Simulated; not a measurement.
# Pr4Ag8, PBE +U: a self-consistent calculation at fixed positions

Program: an electronic-structure code (development build), plane waves with its own PAW datasets. The cell is a known structure type with other elements put in, at an estimated volume. It was generated, and needn't be a real material.

## Input

Lengths are in Å, energies in eV and positions fractional. Keys for the starting density, mixing and convergence are left out.

```yaml
crystal:
  lattice:
    - [0.0, 4.1381482, 4.1381482]
    - [4.1381482, 0.0, 4.1381482]
    - [8.27629641, 8.27629641, 0.0]
  atoms:
    - { symbol: Pr, position: [0.0, 0.0, 0.0] }
    - { symbol: Pr, position: [0.0, 0.0, 0.5] }
    - { symbol: Pr, position: [0.25, 0.25, 0.125] }
    - { symbol: Pr, position: [0.25, 0.25, 0.625] }
    - { symbol: Ag, position: [0.625, 0.625, 0.3125] }
    - { symbol: Ag, position: [0.625, 0.625, 0.8125] }
    - { symbol: Ag, position: [0.125, 0.625, 0.3125] }
    - { symbol: Ag, position: [0.125, 0.625, 0.8125] }
    - { symbol: Ag, position: [0.625, 0.625, 0.0625] }
    - { symbol: Ag, position: [0.625, 0.625, 0.5625] }
    - { symbol: Ag, position: [0.625, 0.125, 0.3125] }
    - { symbol: Ag, position: [0.625, 0.125, 0.8125] }
kpoints:
  mp_grid: { grid: [4, 4, 2], shift: [0.0, 0.0, 0.0] }
magnetization:
  spin_polarized: true
scf:
  occupations: { method: fermi_dirac }
hamiltonian:
  pseudopotentials: { kind: paw }
  xc: pbe
  hubbard:
    projectors: all-electron-ortho-atomic
    sites: [{ species: Pr, l: f, u_eff: 5.79 }]
basis:
  ecutwfc: 420
```

## Result

- Free energy: -88462.0189 eV per cell, -7371.8349 eV per atom (its zero depends on the PAW datasets)
- Energy extrapolated to zero smearing: -88461.8294 eV per cell
- Valence electrons: 204
- k-points at the start of the run: 8
- Spin: collinear

Electrons near each atom are the smooth valence density's integral over a sphere (radii in Å: Pr 1.40, Ag 1.40). The spheres may overlap, only waves up to 11 Å⁻¹ are summed, and the values aren't ionic charges. The spin moments are the program's own, from other spheres that don't overlap.

| Atom | Electrons | Spin moment, μB |
|---|---|---|
| Pr 1 | 10.33 | 2.18 |
| Pr 2 | 10.33 | 2.18 |
| Pr 3 | 10.33 | 2.18 |
| Pr 4 | 10.33 | 2.18 |
| Ag 5 | 18.06 | 0.01 |
| Ag 6 | 18.06 | 0.01 |
| Ag 7 | 18.06 | 0.01 |
| Ag 8 | 18.06 | 0.01 |
| Ag 9 | 18.06 | 0.01 |
| Ag 10 | 18.06 | 0.01 |
| Ag 11 | 18.06 | 0.01 |
| Ag 12 | 18.06 | 0.01 |

Long-wave Fourier components of the smooth valence density, as its integral over the cell times exp(-iG·r), in electrons:

| h k l | d, Å | Re | Im |
|---|---|---|---|
| 0 0 2 | 4.778 | -27.6 | 27.6 |
| 1 0 0 | 4.778 | -27.6 | 27.6 |
| 0 1 0 | 4.778 | -27.6 | 27.6 |
| 1 1 2 | 4.778 | -27.6 | -27.6 |
| 0 1 -2 | 2.926 | 21.3 | 0.00 |
| 1 0 -2 | 2.926 | 21.3 | 0.00 |
| 1 1 4 | 2.926 | 21.3 | 0.00 |
| 1 -1 0 | 2.926 | 21.2 | 0.00 |
| 1 2 2 | 2.926 | 21.2 | 0.00 |
| 2 1 2 | 2.926 | 21.2 | 0.00 |
| 0 1 4 | 2.495 | 38.8 | 38.8 |
| 1 0 4 | 2.495 | 38.8 | 38.8 |
| 1 1 -2 | 2.495 | 38.8 | -38.8 |
| 1 2 0 | 2.495 | 38.8 | 38.8 |

This state isn't known to be the ground state. An open f shell has many self-consistent states, and a run often ends in a higher one.
